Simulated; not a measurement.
# DyO6As3H3, PBE: a self-consistent calculation at fixed positions

Program: an electronic-structure code (development build), plane waves with its own PAW datasets. The cell is a known structure type with other elements put in, then strained and with its atoms displaced. It was generated, and needn't be a real material.

## Input

Lengths are in Å, energies in eV and positions fractional. Keys for the starting density, mixing and convergence are left out.

```yaml
crystal:
  lattice:
    - [5.95408, 3.428407, 1.509568]
    - [-5.829157, 3.205104, 1.525337]
    - [-0.130925, -6.568158, 1.368716]
  atoms:
    - { symbol: Dy, position: [0.064194, 0.0669, 0.068561] }
    - { symbol: O, position: [0.185341, 0.184029, 0.786158] }
    - { symbol: O, position: [0.777755, 0.176346, 0.176708] }
    - { symbol: O, position: [0.193853, 0.78828, 0.193395] }
    - { symbol: O, position: [0.483944, 0.482671, 0.733521] }
    - { symbol: O, position: [0.733126, 0.482136, 0.483731] }
    - { symbol: O, position: [0.469488, 0.723804, 0.475283] }
    - { symbol: As, position: [0.452928, 0.460251, 0.920931] }
    - { symbol: As, position: [0.923986, 0.461077, 0.460467] }
    - { symbol: As, position: [0.454442, 0.912031, 0.447891] }
    - { symbol: H, position: [0.697513, 0.69598, 0.221632] }
    - { symbol: H, position: [0.20927, 0.687907, 0.684837] }
    - { symbol: H, position: [0.692438, 0.211456, 0.694133] }
kpoints:
  mp_grid: { grid: [5, 5, 5], shift: [0.0, 0.0, 0.5] }
magnetization:
  spin_polarized: false
scf:
  occupations: { method: fermi_dirac }
  lower_state_search: "off"
hamiltonian:
  pseudopotentials: { kind: paw }
  xc: pbe
basis:
  ecutwfc: 420
```

## Result

- Free energy: -28593.9325 eV per cell, -2199.5333 eV per atom (its zero depends on the PAW datasets)
- Energy extrapolated to zero smearing: -28593.4583 eV per cell
- Valence electrons: 104
- k-points at the start of the run: 63
- Spin: not polarised

Electrons near each atom are the smooth valence density's integral over a sphere (radii in Å: Dy 1.40, O 0.95, As 1.40, H 0.66). The spheres may overlap, only waves up to 11 Å⁻¹ are summed, and the values aren't ionic charges.

| Atom | Electrons |
|---|---|
| Dy 1 | 17.73 |
| O 2 | 6.41 |
| O 3 | 6.26 |
| O 4 | 6.81 |
| O 5 | 6.22 |
| O 6 | 6.06 |
| O 7 | 6.26 |
| As 8 | 18.81 |
| As 9 | 18.26 |
| As 10 | 19.39 |
| H 11 | 1.03 |
| H 12 | 1.10 |
| H 13 | 1.01 |

Long-wave Fourier components of the smooth valence density, as its integral over the cell times exp(-iG·r), in electrons:

| h k l | d, Å | Re | Im |
|---|---|---|---|
| 1 -1 0 | 5.888 | 5.91 | 1.47 |
| 1 0 -1 | 5.844 | 5.96 | -0.28 |
| 0 1 -1 | 5.655 | 6.06 | 0.25 |
| 1 0 0 | 4.066 | -4.44 | -7.29 |
| 0 1 0 | 4.053 | -4.84 | -5.26 |
| 0 0 1 | 3.977 | -4.30 | -7.14 |
| 2 -1 -1 | 3.430 | -9.72 | 9.18 |
| 1 1 -1 | 3.336 | 39.2 | 19.5 |
| 1 -1 -1 | 3.325 | 38.9 | -18.8 |
| 1 -2 1 | 3.316 | -8.88 | -9.27 |
| 1 1 -2 | 3.292 | -9.10 | -7.10 |
| 1 -1 1 | 3.267 | 39.5 | 20.1 |
| 2 -2 0 | 2.944 | 44.6 | 0.23 |
| 2 0 -1 | 2.932 | -0.61 | -21.6 |

This state isn't known to be the ground state.
